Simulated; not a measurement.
# DyS, PBE: a self-consistent calculation at fixed positions

Program: an electronic-structure code (development build), plane waves with its own PAW datasets. The cell is a known structure type with other elements put in, then strained and with its atoms displaced. It was generated, and needn't be a real material.

## Input

Lengths are in Å, energies in eV and positions fractional. Keys for the starting density, mixing and convergence are left out.

```yaml
crystal:
  lattice:
    - [-0.00288, 2.816755, 2.768475]
    - [2.792787, 0.006871, 2.758724]
    - [2.783536, 2.797754, 0.016121]
  atoms:
    - { symbol: Dy, position: [0.979805, 0.984544, 0.027516] }
    - { symbol: S, position: [0.502467, 0.519892, 0.479964] }
kpoints:
  mp_grid: { grid: [6, 6, 6], shift: [0.5, 0.0, 0.5] }
magnetization:
  spin_polarized: false
scf:
  occupations: { method: fermi_dirac }
  lower_state_search: "off"
hamiltonian:
  pseudopotentials: { kind: paw }
  xc: pbe
basis:
  ecutwfc: 420
```

## Result

- Free energy: -11508.2459 eV per cell, -5754.1229 eV per atom (its zero depends on the PAW datasets)
- Energy extrapolated to zero smearing: -11507.8769 eV per cell
- Valence electrons: 26
- k-points at the start of the run: 108
- Spin: not polarised

Electrons near each atom are the smooth valence density's integral over a sphere (radii in Å: Dy 1.40, S 1.32). The spheres may overlap, only waves up to 11 Å⁻¹ are summed, and the values aren't ionic charges.

| Atom | Electrons |
|---|---|
| Dy 1 | 17.98 |
| S 2 | 5.50 |

Long-wave Fourier components of the smooth valence density, as its integral over the cell times exp(-iG·r), in electrons:

| h k l | d, Å | Re | Im |
|---|---|---|---|
| 1 0 0 | 3.225 | 10.2 | 1.74 |
| 1 1 1 | 3.221 | 10.3 | 0.73 |
| 0 1 0 | 3.210 | 10.3 | 1.68 |
| 0 0 1 | 3.196 | 10.1 | -2.68 |
| 1 0 1 | 2.804 | 14.4 | -0.29 |
| 0 1 1 | 2.790 | 14.4 | -0.91 |
| 1 1 0 | 2.755 | 13.9 | 2.32 |
| 1 -1 0 | 1.982 | 9.35 | 0.34 |
| 2 1 1 | 1.974 | 9.15 | 1.48 |
| 1 1 2 | 1.973 | 9.23 | -0.95 |
| 1 2 1 | 1.963 | 9.10 | 1.14 |
| 1 0 -1 | 1.958 | 8.78 | 2.39 |
| 0 1 -1 | 1.956 | 8.82 | 2.07 |
| 2 0 1 | 1.693 | 6.65 | 0.55 |

This state isn't known to be the ground state.
